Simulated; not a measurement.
# HfF2, revPBE with spin-orbit coupling: a self-consistent calculation at fixed positions

Program: an electronic-structure code (development build), plane waves with its own PAW datasets. The cell is a known structure type with other elements put in, at an estimated volume. It was generated, and needn't be a real material.

## Input

Lengths are in Å, energies in eV and positions fractional. Keys for the starting density, mixing and convergence are left out.

```yaml
crystal:
  lattice:
    - [0.0, 2.673447, 2.673447]
    - [2.673447, 0.0, 2.673447]
    - [2.673447, 2.673447, 0.0]
  atoms:
    - { symbol: Hf, position: [0.0, 0.0, 0.0] }
    - { symbol: F, position: [0.25, 0.25, 0.25] }
    - { symbol: F, position: [0.75, 0.75, 0.75] }
kpoints:
  mp_grid: { grid: [6, 6, 6], shift: [0.0, 0.0, 0.0] }
magnetization:
  noncollinear: true
  spin_orbit: true
scf:
  occupations: { method: fermi_dirac, width: 0.0443 }
hamiltonian:
  pseudopotentials: { kind: paw_fr }
  xc: revpbe
basis:
  ecutwfc: 420
```

## Result

- Free energy: -17368.8365 eV per cell, -5789.6122 eV per atom (its zero depends on the PAW datasets)
- Energy extrapolated to zero smearing: -17368.8323 eV per cell
- Valence electrons: 40
- k-points at the start of the run: 16
- Spin: spinor wavefunctions, with every site's spin moment under 0.01 μB

Electrons near each atom are the smooth valence density's integral over a sphere (radii in Å: Hf 1.40, F 0.96). The spheres may overlap, only waves up to 11 Å⁻¹ are summed, and the values aren't ionic charges.

| Atom | Electrons |
|---|---|
| Hf 1 | 23.88 |
| F 2 | 6.76 |
| F 3 | 6.76 |

Long-wave Fourier components of the smooth valence density, as its integral over the cell times exp(-iG·r), in electrons:

| h k l | d, Å | Re | Im |
|---|---|---|---|
| 0 0 1 | 3.087 | 17.6 | 0.00 |
| 0 1 0 | 3.087 | 17.6 | 0.00 |
| 1 0 0 | 3.087 | 17.6 | 0.00 |
| 1 1 1 | 3.087 | 17.6 | 0.00 |
| 0 1 1 | 2.673 | 5.99 | 0.00 |
| 1 0 1 | 2.673 | 5.99 | 0.00 |
| 1 1 0 | 2.673 | 5.99 | 0.00 |
| 0 1 -1 | 1.890 | 18.9 | 0.00 |
| 1 0 -1 | 1.890 | 18.9 | 0.00 |
| 1 1 2 | 1.890 | 18.9 | 0.00 |
| 1 2 1 | 1.890 | 18.9 | 0.00 |
| 1 -1 0 | 1.890 | 18.9 | 0.00 |
| 2 1 1 | 1.890 | 18.9 | 0.00 |
| 0 1 2 | 1.612 | 8.95 | 0.00 |

This state isn't known to be the ground state.
